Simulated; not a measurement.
# BiAgCs2Ge6, a composed functional: a self-consistent calculation at fixed positions

Program: an electronic-structure code (development build), plane waves with its own PAW datasets. The cell is a known structure type with other elements put in, then strained and with its atoms displaced. It was generated, and needn't be a real material.

## Input

Lengths are in Å, energies in eV and positions fractional. Keys for the starting density, mixing and convergence are left out.

```yaml
crystal:
  lattice:
    - [-0.038102, 5.071772, 5.093988]
    - [5.031329, -0.004013, 5.059899]
    - [5.076679, 5.083033, -0.049362]
  atoms:
    - { symbol: Bi, position: [0.007725, 0.005422, 0.989396] }
    - { symbol: Ag, position: [0.500089, 0.509034, 0.499053] }
    - { symbol: Cs, position: [0.245069, 0.252966, 0.248942] }
    - { symbol: Cs, position: [0.752942, 0.742662, 0.758997] }
    - { symbol: Ge, position: [0.260714, 0.740219, 0.247376] }
    - { symbol: Ge, position: [0.246708, 0.748596, 0.756899] }
    - { symbol: Ge, position: [0.749064, 0.249402, 0.758775] }
    - { symbol: Ge, position: [0.746615, 0.247087, 0.260571] }
    - { symbol: Ge, position: [0.246435, 0.260471, 0.749438] }
    - { symbol: Ge, position: [0.751463, 0.751858, 0.245568] }
kpoints:
  mp_grid: { grid: [2, 2, 2], shift: [0, 0, 0] }
magnetization:
  spin_polarized: false
scf:
  occupations: { method: gaussian, width: 0.0887 }
hamiltonian:
  pseudopotentials: { kind: paw }
  xc:
    exchange: pbe
    correlation: pbe
    exx: { coeff: 0.256, omega: 0.124 }
basis:
  ecutwfc: 420
```

## Result

The hybrid ran on the mesh above. Its free energy and density were then corrected to a 3×3×3 mesh, by adding the change that a PBE run showed between the two meshes.

- Free energy: -57110.9740 eV per cell, -5711.0974 eV per atom (its zero depends on the PAW datasets)
- Valence electrons: 136
- k-points at the start of the run: 8
- Spin: not polarised

Electrons near each atom are the smooth valence density's integral over a sphere (radii in Å: Bi 1.40, Ag 1.40, Cs 1.40, Ge 1.40). The spheres may overlap, only waves up to 11 Å⁻¹ are summed, and the values aren't ionic charges.

| Atom | Electrons |
|---|---|
| Bi 1 | 13.28 |
| Ag 2 | 18.43 |
| Cs 3 | 6.72 |
| Cs 4 | 6.72 |
| Ge 5 | 12.72 |
| Ge 6 | 12.79 |
| Ge 7 | 12.76 |
| Ge 8 | 12.69 |
| Ge 9 | 12.75 |
| Ge 10 | 12.71 |

Long-wave Fourier components of the smooth valence density, as its integral over the cell times exp(-iG·r), in electrons:

| h k l | d, Å | Re | Im |
|---|---|---|---|
| 0 0 1 | 5.912 | -3.20 | 0.71 |
| 1 0 0 | 5.894 | -4.78 | -0.56 |
| 0 1 0 | 5.842 | -6.20 | 0.52 |
| 1 1 1 | 5.836 | -4.85 | 0.68 |
| 1 1 0 | 5.101 | 39.9 | -0.46 |
| 1 0 1 | 5.079 | 40.0 | 1.44 |
| 0 1 1 | 5.072 | 39.8 | 0.45 |
| 1 0 -1 | 3.627 | 10.5 | -2.58 |
| 0 1 -1 | 3.605 | 10.4 | -0.01 |
| 2 1 1 | 3.594 | 10.4 | -0.08 |
| 1 1 2 | 3.592 | 10.5 | 1.95 |
| 1 -1 0 | 3.587 | 10.3 | 2.74 |
| 1 2 1 | 3.568 | 10.2 | -0.28 |
| 1 1 -1 | 3.090 | -4.56 | -0.42 |

This state isn't known to be the ground state.
